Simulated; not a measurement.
# Bi2O4ClEu, PBE: a self-consistent calculation at fixed positions

Program: an electronic-structure code (development build), plane waves with its own PAW datasets. The cell is disordered. It was generated, and needn't be a real material.

## Input

Lengths are in Å, energies in eV and positions fractional. Keys for the starting density, mixing and convergence are left out.

```yaml
crystal:
  lattice:
    - [5.735182, -0.695606, -0.997366]
    - [-0.585277, 4.943394, 0.229935]
    - [-1.278148, -0.773387, 5.383673]
  atoms:
    - { symbol: Bi, position: [0.049524, 0.611637, 0.299243] }
    - { symbol: Bi, position: [0.623576, 0.241387, 0.39934] }
    - { symbol: O, position: [0.488265, 0.875527, 0.639081] }
    - { symbol: O, position: [0.563126, 0.16178, 0.933361] }
    - { symbol: O, position: [0.52977, 0.822717, 0.07735] }
    - { symbol: O, position: [0.33417, 0.476699, 0.114763] }
    - { symbol: Cl, position: [0.370266, 0.407776, 0.668695] }
    - { symbol: Eu, position: [0.022895, 0.952071, 0.81521] }
kpoints:
  mp_grid: { grid: [4, 4, 4], shift: [0.0, 0.0, 0.5] }
magnetization:
  spin_polarized: false
scf:
  occupations: { method: fermi_dirac }
  lower_state_search: "off"
hamiltonian:
  pseudopotentials: { kind: paw }
  xc: pbe
basis:
  ecutwfc: 420
```

## Result

- Free energy: -36892.2684 eV per cell, -4611.5336 eV per atom (its zero depends on the PAW datasets)
- Energy extrapolated to zero smearing: -36891.7709 eV per cell
- Valence electrons: 78
- k-points at the start of the run: 32
- Spin: not polarised

Electrons near each atom are the smooth valence density's integral over a sphere (radii in Å: Bi 1.40, O 0.95, Cl 1.28, Eu 1.40). The spheres may overlap, only waves up to 11 Å⁻¹ are summed, and the values aren't ionic charges.

| Atom | Electrons |
|---|---|
| Bi 1 | 12.77 |
| Bi 2 | 12.71 |
| O 3 | 5.42 |
| O 4 | 5.38 |
| O 5 | 5.33 |
| O 6 | 5.43 |
| Cl 7 | 6.25 |
| Eu 8 | 14.64 |

Long-wave Fourier components of the smooth valence density, as the integral over the cell of the density times exp(-iG·r), in electrons:

| h k l | d, Å | Re | Im |
|---|---|---|---|
| 1 0 0 | 5.216 | -6.29 | -3.42 |
| 0 0 1 | 5.110 | 0.11 | -0.65 |
| 0 1 0 | 4.765 | 3.63 | 0.30 |
| 1 0 -1 | 4.711 | -1.01 | -5.80 |
| 1 -1 0 | 4.160 | -7.74 | -5.60 |
| 0 1 -1 | 3.829 | 6.46 | -13.8 |
| 1 -1 -1 | 3.530 | 10.1 | -12.9 |
| 0 1 1 | 3.219 | 5.34 | 22.5 |
| 1 1 -1 | 3.195 | -6.95 | -10.3 |
| 1 1 0 | 3.104 | 6.70 | 19.7 |
| 1 0 1 | 3.086 | 2.97 | -2.24 |
| 1 -1 1 | 2.989 | 8.76 | 21.2 |
| 2 0 -1 | 2.825 | 9.74 | -3.09 |
| 1 0 -2 | 2.774 | -7.51 | -7.58 |

This state isn't known to be the ground state. Spin polarisation was switched off, and a magnetic state may lie much lower.
